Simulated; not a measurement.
# S4Na6Au2, PBE: a self-consistent calculation at fixed positions

Program: an electronic-structure code (development build), plane waves with its own PAW datasets. The cell is strained, with displaced atoms. It was generated, and needn't be a real material.

## Input

Lengths are in Å, energies in eV and positions fractional. Keys for the starting density, mixing and convergence are left out.

```yaml
crystal:
  lattice:
    - [3.662334, 2.416552, 5.517667]
    - [-3.956971, 2.45941, 5.702774]
    - [-0.110203, -4.336297, 5.396526]
  atoms:
    - { symbol: S, position: [0.140003, 0.154559, 0.098718] }
    - { symbol: S, position: [0.40046, 0.381063, 0.318342] }
    - { symbol: S, position: [0.883507, 0.873841, 0.811798] }
    - { symbol: S, position: [0.64219, 0.645384, 0.608673] }
    - { symbol: Na, position: [0.964374, 0.53572, 0.204042] }
    - { symbol: Na, position: [0.259134, 0.932175, 0.557201] }
    - { symbol: Na, position: [0.53925, 0.221862, 0.98893] }
    - { symbol: Na, position: [0.983367, 0.518115, 0.731027] }
    - { symbol: Na, position: [0.732784, 0.031162, 0.486979] }
    - { symbol: Na, position: [0.481463, 0.783326, 0.029476] }
    - { symbol: Au, position: [0.998823, 0.995147, 0.024879] }
    - { symbol: Au, position: [0.537308, 0.480487, 0.559568] }
kpoints:
  mp_grid: { grid: [3, 3, 3], shift: [0.0, 0.5, 0.5] }
magnetization:
  spin_polarized: false
scf:
  occupations: { method: fermi_dirac }
  lower_state_search: "off"
hamiltonian:
  pseudopotentials: { kind: paw }
  xc: pbe
basis:
  ecutwfc: 420
```

## Result

- Free energy: -38832.3297 eV per cell, -3236.0275 eV per atom (its zero depends on the PAW datasets)
- Energy extrapolated to zero smearing: -38832.3297 eV per cell
- Valence electrons: 116
- k-points at the start of the run: 14
- Spin: not polarised

Electrons near each atom are the smooth valence density's integral over a sphere (radii in Å: S 1.32, Na 1.40, Au 1.40). The spheres may overlap, only waves up to 11 Å⁻¹ are summed, and the values aren't ionic charges.

| Atom | Electrons |
|---|---|
| S 1 | 5.56 |
| S 2 | 5.23 |
| S 3 | 5.37 |
| S 4 | 6.41 |
| Na 5 | 8.25 |
| Na 6 | 8.31 |
| Na 7 | 8.34 |
| Na 8 | 8.35 |
| Na 9 | 8.36 |
| Na 10 | 8.26 |
| Au 11 | 18.05 |
| Au 12 | 18.42 |

Long-wave Fourier components of the smooth valence density, as the integral over the cell of the density times exp(-iG·r), in electrons:

| h k l | d, Å | Re | Im |
|---|---|---|---|
| 0 1 0 | 6.342 | 2.20 | 2.84 |
| 0 0 1 | 6.128 | 2.70 | 5.35 |
| 1 0 0 | 6.117 | -1.12 | 8.09 |
| 1 1 1 | 5.526 | -2.25 | 4.76 |
| 1 1 0 | 5.412 | 18.6 | -0.24 |
| 0 1 1 | 5.195 | 16.5 | -6.53 |
| 1 0 1 | 5.015 | 17.6 | -9.44 |
| 0 1 -1 | 3.894 | 27.4 | 1.89 |
| 1 0 -1 | 3.865 | 26.2 | -1.26 |
| 1 -1 0 | 3.806 | 17.2 | -9.41 |
| 1 2 1 | 3.640 | 21.7 | -8.26 |
| 2 1 1 | 3.494 | 21.2 | -9.86 |
| 1 1 2 | 3.438 | 15.2 | -11.0 |
| 1 1 -1 | 3.356 | -5.45 | -2.02 |

This state isn't known to be the ground state.
